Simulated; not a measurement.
# F6NbRb2Li, PBE: a self-consistent calculation at fixed positions

Program: an electronic-structure code (development build), plane waves with its own PAW datasets. The cell is a known structure type with other elements put in, then strained and with its atoms displaced. It was generated, and needn't be a real material.

## Input

Lengths are in Å, energies in eV and positions fractional. Keys for the starting density, mixing and convergence are left out.

```yaml
crystal:
  lattice:
    - [0.065021, 4.195496, 4.138715]
    - [4.206999, 0.018073, 4.185663]
    - [4.238605, 4.274049, -0.013532]
  atoms:
    - { symbol: F, position: [0.790026, 0.219008, 0.23479] }
    - { symbol: F, position: [0.219701, 0.784622, 0.219307] }
    - { symbol: F, position: [0.224557, 0.768966, 0.799204] }
    - { symbol: F, position: [0.782839, 0.202316, 0.787756] }
    - { symbol: F, position: [0.210952, 0.209751, 0.796345] }
    - { symbol: F, position: [0.786167, 0.784279, 0.214191] }
    - { symbol: Nb, position: [0.992624, 0.992731, 0.005058] }
    - { symbol: Rb, position: [0.249839, 0.248424, 0.258487] }
    - { symbol: Rb, position: [0.739983, 0.762514, 0.750143] }
    - { symbol: Li, position: [0.489734, 0.508836, 0.487211] }
kpoints:
  mp_grid: { grid: [4, 4, 4], shift: [0.5, 0.5, 0.5] }
magnetization:
  spin_polarized: false
scf:
  occupations: { method: fermi_dirac }
  lower_state_search: "off"
hamiltonian:
  pseudopotentials: { kind: paw }
  xc: pbe
basis:
  ecutwfc: 420
```

## Result

- Free energy: -16146.8784 eV per cell, -1614.6878 eV per atom (its zero depends on the PAW datasets)
- Energy extrapolated to zero smearing: -16146.7182 eV per cell
- Valence electrons: 76
- k-points at the start of the run: 32
- Spin: not polarised

Electrons near each atom are the smooth valence density's integral over a sphere (radii in Å: F 0.96, Nb 1.40, Rb 1.40, Li 1.40). The spheres may overlap, only waves up to 11 Å⁻¹ are summed, and the values aren't ionic charges.

| Atom | Electrons |
|---|---|
| F 1 | 6.79 |
| F 2 | 6.82 |
| F 3 | 6.85 |
| F 4 | 6.85 |
| F 5 | 6.84 |
| F 6 | 6.90 |
| Nb 7 | 14.01 |
| Rb 8 | 7.50 |
| Rb 9 | 7.50 |
| Li 10 | 2.43 |

Long-wave Fourier components of the smooth valence density, as its integral over the cell times exp(-iG·r), in electrons:

| h k l | d, Å | Re | Im |
|---|---|---|---|
| 0 0 1 | 4.891 | 15.8 | -0.94 |
| 1 1 1 | 4.870 | 14.3 | 0.09 |
| 0 1 0 | 4.843 | 16.3 | 0.77 |
| 1 0 0 | 4.771 | 15.2 | 0.16 |
| 1 0 1 | 4.225 | 12.8 | -1.47 |
| 0 1 1 | 4.189 | 12.7 | 1.74 |
| 1 1 0 | 4.168 | 13.3 | 0.87 |
| 1 1 2 | 3.010 | 7.61 | 2.00 |
| 0 1 -1 | 2.989 | 8.29 | 0.68 |
| 1 2 1 | 2.967 | 7.35 | 1.49 |
| 2 1 1 | 2.946 | 7.27 | -0.79 |
| 1 0 -1 | 2.943 | 7.87 | 0.12 |
| 1 -1 0 | 2.941 | 7.44 | 1.99 |
| 1 0 2 | 2.567 | 3.45 | -0.84 |

This state isn't known to be the ground state.
